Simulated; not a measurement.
# Br4Be2, r2SCAN: a self-consistent calculation at fixed positions

Program: an electronic-structure code (development build), plane waves with its own PAW datasets. The cell is a crystal's, with a point defect. It was generated, and needn't be a real material.

## Input

Lengths are in Å, energies in eV and positions fractional. Keys for the starting density, mixing and convergence are left out.

```yaml
crystal:
  lattice:
    - [-0.002962, -0.004222, 5.469246]
    - [5.451227, -0.007445, -0.002995]
    - [2.720187, 5.140285, -2.740081]
  atoms:
    - { symbol: Br, position: [0.08696, 0.068726, 0.211713] }
    - { symbol: Be, position: [0.856368, 0.947385, 0.744101] }
    - { symbol: Br, position: [0.374335, 0.31572, 0.770058] }
    - { symbol: Br, position: [0.596199, 0.680079, 0.215383] }
    - { symbol: Be, position: [0.25165, 0.987673, 0.00461] }
    - { symbol: Br, position: [0.72942, 0.015903, 0.981473] }
kpoints:
  mp_grid: { grid: [4, 4, 4], shift: [0.5, 0.0, 0.5] }
magnetization:
  spin_polarized: false
scf:
  occupations: { method: fermi_dirac }
  lower_state_search: "off"
hamiltonian:
  pseudopotentials: { kind: paw }
  xc: r2scan
basis:
  ecutwfc: 500
```

## Result

- Free energy: -11345.2574 eV per cell, -1890.8762 eV per atom (its zero depends on the PAW datasets)
- Energy extrapolated to zero smearing: -11345.2272 eV per cell
- Valence electrons: 32
- k-points at the start of the run: 32
- Spin: not polarised

Electrons near each atom are the smooth valence density's integral over a sphere (radii in Å: Br 1.40, Be 1.31). The spheres may overlap, only waves up to 11 Å⁻¹ are summed, and the values aren't ionic charges.

| Atom | Electrons |
|---|---|
| Br 1 | 6.63 |
| Be 2 | 1.67 |
| Br 3 | 6.56 |
| Br 4 | 6.50 |
| Be 5 | 2.58 |
| Br 6 | 7.47 |

Long-wave Fourier components of the smooth valence density, as its integral over the cell times exp(-iG·r), in electrons:

| h k l | d, Å | Re | Im |
|---|---|---|---|
| 0 0 1 | 5.142 | 9.19 | -3.06 |
| 1 0 -1 | 4.832 | -3.20 | 5.72 |
| 1 0 0 | 4.826 | -3.09 | 1.09 |
| 0 1 0 | 4.822 | 7.33 | -2.02 |
| 0 1 1 | 4.811 | 12.8 | -2.94 |
| 1 -1 -1 | 3.863 | -0.99 | 6.03 |
| 1 1 0 | 3.859 | 0.61 | 0.15 |
| 1 1 -1 | 3.091 | 9.05 | 3.34 |
| 1 -1 0 | 3.090 | 8.16 | 2.52 |
| 1 -1 -2 | 3.087 | -8.85 | 3.75 |
| 1 1 1 | 3.082 | -8.64 | -0.27 |
| 1 0 -2 | 2.907 | 1.36 | 3.99 |
| 0 1 -1 | 2.905 | -0.40 | 1.17 |
| 1 0 1 | 2.902 | 0.96 | 0.51 |

This state isn't known to be the ground state.
